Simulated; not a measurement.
# Si2Cu4Re2Se8, PBE: a self-consistent calculation at fixed positions

Program: an electronic-structure code (development build), plane waves with its own PAW datasets. The cell is a known structure type with other elements put in, then strained and with its atoms displaced. It was generated, and needn't be a real material.

## Input

Lengths are in Å, energies in eV and positions fractional. Keys for the starting density, mixing and convergence are left out.

```yaml
crystal:
  lattice:
    - [7.718879, 0.036085, -0.309711]
    - [0.03084, 6.994186, 0.333289]
    - [-0.2534, 0.319068, 6.596609]
  atoms:
    - { symbol: Si, position: [0.033446, 0.303997, 0.011252] }
    - { symbol: Si, position: [0.478679, 0.679168, 0.506349] }
    - { symbol: Cu, position: [0.258029, 0.198339, 0.477233] }
    - { symbol: Cu, position: [0.238283, 0.826916, 0.98545] }
    - { symbol: Cu, position: [0.738095, 0.161976, 0.468292] }
    - { symbol: Cu, position: [0.773489, 0.832795, 0.991267] }
    - { symbol: Re, position: [0.981421, 0.656932, 0.4931] }
    - { symbol: Re, position: [0.509552, 0.341652, 0.01632] }
    - { symbol: Se, position: [0.210987, 0.130188, 0.134337] }
    - { symbol: Se, position: [0.257441, 0.85568, 0.614649] }
    - { symbol: Se, position: [0.76742, 0.158873, 0.139062] }
    - { symbol: Se, position: [0.734658, 0.845443, 0.617639] }
    - { symbol: Se, position: [0.0003, 0.277099, 0.647653] }
    - { symbol: Se, position: [0.483153, 0.715117, 0.160933] }
    - { symbol: Se, position: [0.011097, 0.611751, 0.111708] }
    - { symbol: Se, position: [0.535107, 0.383875, 0.593925] }
kpoints:
  mp_grid: { grid: [3, 3, 3], shift: [0.5, 0.5, 0.0] }
magnetization:
  spin_polarized: false
scf:
  occupations: { method: fermi_dirac }
  lower_state_search: "off"
hamiltonian:
  pseudopotentials: { kind: paw }
  xc: pbe
basis:
  ecutwfc: 420
```

## Result

- Free energy: -93253.9472 eV per cell, -5828.3717 eV per atom (its zero depends on the PAW datasets)
- Energy extrapolated to zero smearing: -93253.7137 eV per cell
- Valence electrons: 242
- k-points at the start of the run: 14
- Spin: not polarised

Electrons near each atom are the smooth valence density's integral over a sphere (radii in Å: Si 1.40, Cu 1.40, Re 1.40, Se 1.40). The spheres may overlap, only waves up to 11 Å⁻¹ are summed, and the values aren't ionic charges.

| Atom | Electrons |
|---|---|
| Si 1 | 4.14 |
| Si 2 | 3.80 |
| Cu 3 | 18.49 |
| Cu 4 | 18.68 |
| Cu 5 | 18.79 |
| Cu 6 | 18.37 |
| Re 7 | 13.27 |
| Re 8 | 13.24 |
| Se 9 | 15.50 |
| Se 10 | 15.13 |
| Se 11 | 15.31 |
| Se 12 | 15.21 |
| Se 13 | 15.07 |
| Se 14 | 15.20 |
| Se 15 | 15.17 |
| Se 16 | 15.21 |

Long-wave Fourier components of the smooth valence density, as its integral over the cell times exp(-iG·r), in electrons:

| h k l | d, Å | Re | Im |
|---|---|---|---|
| 1 0 0 | 7.701 | 5.16 | 2.06 |
| 0 1 0 | 6.969 | 23.0 | -0.80 |
| 0 0 1 | 6.558 | -4.25 | -10.1 |
| 1 1 0 | 5.206 | 6.51 | 5.69 |
| 1 0 -1 | 5.200 | -0.78 | -7.03 |
| 1 -1 0 | 5.130 | -0.06 | -6.68 |
| 0 1 1 | 5.024 | -4.48 | 34.3 |
| 1 0 1 | 4.809 | -3.56 | -2.13 |
| 0 1 -1 | 4.562 | 7.86 | 35.6 |
| 1 -1 -1 | 4.307 | -2.95 | -8.10 |
| 1 1 1 | 4.115 | 9.04 | 2.09 |
| 1 1 -1 | 4.041 | 4.43 | -2.30 |
| 2 0 0 | 3.850 | -39.2 | -6.52 |
| 1 -1 1 | 3.818 | 1.49 | 5.43 |

This state isn't known to be the ground state.
